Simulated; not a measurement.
# Ca2Co4O8, a composed functional: a self-consistent calculation at fixed positions

Program: an electronic-structure code (development build), plane waves with its own PAW datasets. The cell is a known structure type with other elements put in, at an estimated volume. It was generated, and needn't be a real material.

## Input

Lengths are in Å, energies in eV and positions fractional. Keys for the starting density, mixing and convergence are left out.

```yaml
crystal:
  lattice:
    - [0.0, 4.24513435, 4.24513435]
    - [4.24513435, 0.0, 4.24513435]
    - [4.24513435, 4.24513435, 0.0]
  atoms:
    - { symbol: Ca, position: [0.375, 0.375, 0.375] }
    - { symbol: Ca, position: [0.625, 0.625, 0.625] }
    - { symbol: Co, position: [0.0, 0.0, 0.0] }
    - { symbol: Co, position: [0.5, 0.0, 0.0] }
    - { symbol: Co, position: [0.0, 0.0, 0.5] }
    - { symbol: Co, position: [0.0, 0.5, 0.0] }
    - { symbol: O, position: [0.22968, 0.22968, 0.22968] }
    - { symbol: O, position: [0.18904, 0.77032, 0.77032] }
    - { symbol: O, position: [0.22968, 0.22968, 0.81096] }
    - { symbol: O, position: [0.77032, 0.18904, 0.77032] }
    - { symbol: O, position: [0.81096, 0.22968, 0.22968] }
    - { symbol: O, position: [0.77032, 0.77032, 0.77032] }
    - { symbol: O, position: [0.22968, 0.81096, 0.22968] }
    - { symbol: O, position: [0.77032, 0.77032, 0.18904] }
kpoints:
  mp_grid: { grid: [4, 4, 4], shift: [0.0, 0.0, 0.0] }
magnetization:
  spin_polarized: false
scf:
  occupations: { method: fermi_dirac }
  lower_state_search: "off"
hamiltonian:
  pseudopotentials: { kind: paw }
  xc: { exchange: rpw86, correlation: lda }
basis:
  ecutwfc: 420
```

## Result

- Free energy: -29092.9775 eV per cell, -2078.0698 eV per atom (its zero depends on the PAW datasets)
- Energy extrapolated to zero smearing: -29092.9754 eV per cell
- Valence electrons: 136
- k-points at the start of the run: 8
- Spin: not polarised

Electrons near each atom are the smooth valence density's integral over a sphere (radii in Å: Ca 1.40, Co 1.39, O 0.95). The spheres may overlap, only waves up to 11 Å⁻¹ are summed, and the values aren't ionic charges.

| Atom | Electrons |
|---|---|
| Ca 1 | 8.92 |
| Ca 2 | 8.92 |
| Co 3 | 17.35 |
| Co 4 | 17.35 |
| Co 5 | 17.35 |
| Co 6 | 17.35 |
| O 7 | 5.74 |
| O 8 | 5.74 |
| O 9 | 5.74 |
| O 10 | 5.74 |
| O 11 | 5.74 |
| O 12 | 5.74 |
| O 13 | 5.74 |
| O 14 | 5.74 |

Long-wave Fourier components of the smooth valence density, as its integral over the cell times exp(-iG·r), in electrons:

| h k l | d, Å | Re | Im |
|---|---|---|---|
| 0 0 1 | 4.902 | 27.0 | 0.00 |
| 0 1 0 | 4.902 | 27.0 | 0.00 |
| 1 0 0 | 4.902 | 27.0 | 0.00 |
| 1 1 1 | 4.902 | -27.0 | 0.00 |
| 0 1 -1 | 3.002 | 13.6 | 0.00 |
| 1 0 -1 | 3.002 | 13.6 | 0.00 |
| 1 1 2 | 3.002 | -13.6 | 0.00 |
| 1 -1 0 | 3.002 | 13.6 | 0.00 |
| 1 2 1 | 3.002 | -13.6 | 0.00 |
| 2 1 1 | 3.002 | -13.6 | 0.00 |
| 0 1 2 | 2.560 | 27.8 | 0.00 |
| 0 2 1 | 2.560 | 27.8 | 0.00 |
| 1 0 2 | 2.560 | 27.8 | 0.00 |
| 1 1 -1 | 2.560 | -27.8 | 0.00 |

This state isn't known to be the ground state.
